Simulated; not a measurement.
# Ag3Bi3S6, LDA: a self-consistent calculation at fixed positions

Program: an electronic-structure code (development build), plane waves with its own PAW datasets. The cell is a slab in vacuum. It was generated, and needn't be a real material.

## Input

Lengths are in Å, energies in eV and positions fractional. Keys for the starting density, mixing and convergence are left out.

```yaml
crystal:
  lattice:
    - [3.995193, 0.0, 0.0]
    - [-0.157041, -19.35149, 0.0]
    - [0.0, 0.0, 21.00130036]
  atoms:
    - { symbol: Ag, position: [0.472273, 0.001866, 0.54781416] }
    - { symbol: Ag, position: [0.391034, 0.689102, 0.44253692] }
    - { symbol: Ag, position: [0.917678, 0.324428, 0.50085388] }
    - { symbol: Bi, position: [0.410322, 0.491707, 0.55319368] }
    - { symbol: Bi, position: [0.427467, 0.160542, 0.45983901] }
    - { symbol: Bi, position: [0.935154, 0.847426, 0.49798646] }
    - { symbol: S, position: [0.429249, 0.256182, 0.55694673] }
    - { symbol: S, position: [0.392874, 0.740082, 0.56047682] }
    - { symbol: S, position: [0.415952, 0.926035, 0.46124873] }
    - { symbol: S, position: [0.927256, 0.061965, 0.50870679] }
    - { symbol: S, position: [0.42895, 0.400561, 0.43952318] }
    - { symbol: S, position: [0.904728, 0.591986, 0.49200156] }
kpoints:
  mp_grid: { grid: [5, 1, 1], shift: [0.5, 0.5, 0.0] }
magnetization:
  spin_polarized: false
scf:
  occupations: { method: fermi_dirac }
hamiltonian:
  pseudopotentials: { kind: paw }
  xc: lda
basis:
  ecutwfc: 420
efield:
  axis: 3
  dipole_correction: true
```

## Result

- Free energy: -63840.7556 eV per cell, -5320.0630 eV per atom (its zero depends on the PAW datasets)
- Energy extrapolated to zero smearing: -63840.5961 eV per cell
- Valence electrons: 138
- k-points at the start of the run: 3
- Spin: not polarised

Electrons near each atom are the smooth valence density's integral over a sphere (radii in Å: Ag 1.40, Bi 1.40, S 1.32). The spheres may overlap, only waves up to 11 Å⁻¹ are summed, and the values aren't ionic charges.

| Atom | Electrons |
|---|---|
| Ag 1 | 18.13 |
| Ag 2 | 17.78 |
| Ag 3 | 17.85 |
| Bi 4 | 12.54 |
| Bi 5 | 12.60 |
| Bi 6 | 12.67 |
| S 7 | 5.02 |
| S 8 | 4.93 |
| S 9 | 5.29 |
| S 10 | 5.22 |
| S 11 | 4.92 |
| S 12 | 4.92 |

Long-wave Fourier components of the smooth valence density, as its integral over the cell times exp(-iG·r), in electrons:

| h k l | d, Å | Re | Im |
|---|---|---|---|
| 0 0 1 | 21.001 | -131 | 0.68 |
| 0 1 0 | 19.352 | 5.25 | -0.54 |
| 0 1 1 | 14.231 | -2.50 | 3.12 |
| 0 1 -1 | 14.231 | -8.66 | -0.97 |
| 0 0 2 | 10.501 | 113 | -1.14 |
| 0 2 0 | 9.676 | -2.51 | 4.06 |
| 0 1 2 | 9.229 | 0.67 | -6.40 |
| 0 1 -2 | 9.229 | 12.1 | 1.26 |
| 0 2 1 | 8.788 | -1.97 | 5.54 |
| 0 2 -1 | 8.788 | 6.99 | -14.8 |
| 0 2 2 | 7.116 | 5.81 | -12.7 |
| 0 2 -2 | 7.116 | -11.0 | 25.4 |
| 0 0 3 | 7.000 | -86.8 | 1.26 |
| 0 1 3 | 6.583 | 0.29 | 9.87 |

This state isn't known to be the ground state.
